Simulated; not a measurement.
# Pb2CoTeO6, PBE: a self-consistent calculation at fixed positions

Program: an electronic-structure code (development build), plane waves with its own PAW datasets. The cell matches entry 2002812 of the Crystallography Open Database, at 1.001 times its volume per atom.

## Input

Lengths are in Å, energies in eV and positions fractional. Keys for the starting density, mixing and convergence are left out.

```yaml
crystal:
  lattice:
    - [-2.831499, 2.831499, 4.003142]
    - [2.831499, -2.831499, 4.003142]
    - [2.831499, 2.831499, -4.003142]
  atoms:
    - { symbol: Pb, position: [0.25, 0.75, 0.5] }
    - { symbol: Pb, position: [0.75, 0.25, 0.5] }
    - { symbol: Co, position: [0.0, 0.0, 0.0] }
    - { symbol: Te, position: [0.5, 0.5, 0.0] }
    - { symbol: O, position: [0.26145, 0.26145, 0.5229] }
    - { symbol: O, position: [0.26145, 0.73855, 0.0] }
    - { symbol: O, position: [0.73855, 0.73855, 0.4771] }
    - { symbol: O, position: [0.73855, 0.26145, 0.0] }
    - { symbol: O, position: [0.2596, 0.2596, 0.0] }
    - { symbol: O, position: [0.7404, 0.7404, 0.0] }
kpoints:
  mp_grid: { grid: [4, 4, 5], shift: [0.5, 0.5, 0.0] }
magnetization:
  spin_polarized: false
scf:
  occupations: { method: gaussian, width: 0.0697 }
  lower_state_search: "off"
hamiltonian:
  pseudopotentials: { kind: paw }
  xc: pbe
basis:
  ecutwfc: 420
```

## Result

- Free energy: -39317.0968 eV per cell, -3931.7097 eV per atom (its zero depends on the PAW datasets)
- Energy extrapolated to zero smearing: -39317.0947 eV per cell
- Valence electrons: 97
- k-points at the start of the run: 26
- Spin: not polarised

Electrons near each atom are the smooth valence density's integral over a sphere (radii in Å: Pb 1.40, Co 1.39, Te 1.40, O 0.95). The spheres may overlap, only waves up to 11 Å⁻¹ are summed, and the values aren't ionic charges.

| Atom | Electrons |
|---|---|
| Pb 1 | 11.72 |
| Pb 2 | 11.72 |
| Co 3 | 16.55 |
| Te 4 | 15.44 |
| O 5 | 5.72 |
| O 6 | 5.72 |
| O 7 | 5.72 |
| O 8 | 5.72 |
| O 9 | 5.72 |
| O 10 | 5.72 |

Long-wave Fourier components of the smooth valence density, as its integral over the cell times exp(-iG·r), in electrons:

| h k l | d, Å | Re | Im |
|---|---|---|---|
| 0 1 0 | 4.623 | 0.36 | 0.00 |
| 0 1 -1 | 4.623 | 0.36 | 0.00 |
| 1 0 0 | 4.623 | 0.36 | 0.00 |
| 1 0 -1 | 4.623 | 0.36 | 0.00 |
| 0 0 1 | 4.004 | 16.7 | 0.00 |
| 1 -1 0 | 4.004 | 16.7 | 0.00 |
| 1 1 -1 | 4.003 | 16.7 | 0.00 |
| 1 -1 1 | 2.832 | 26.3 | 0.00 |
| 1 -1 -1 | 2.832 | 26.3 | 0.00 |
| 0 2 -1 | 2.831 | 26.3 | 0.00 |
| 1 1 0 | 2.831 | 26.3 | 0.00 |
| 1 1 -2 | 2.831 | 26.3 | 0.00 |
| 2 0 -1 | 2.831 | 26.3 | 0.00 |
| 0 1 1 | 2.415 | 4.18 | 0.00 |

This state isn't known to be the ground state.
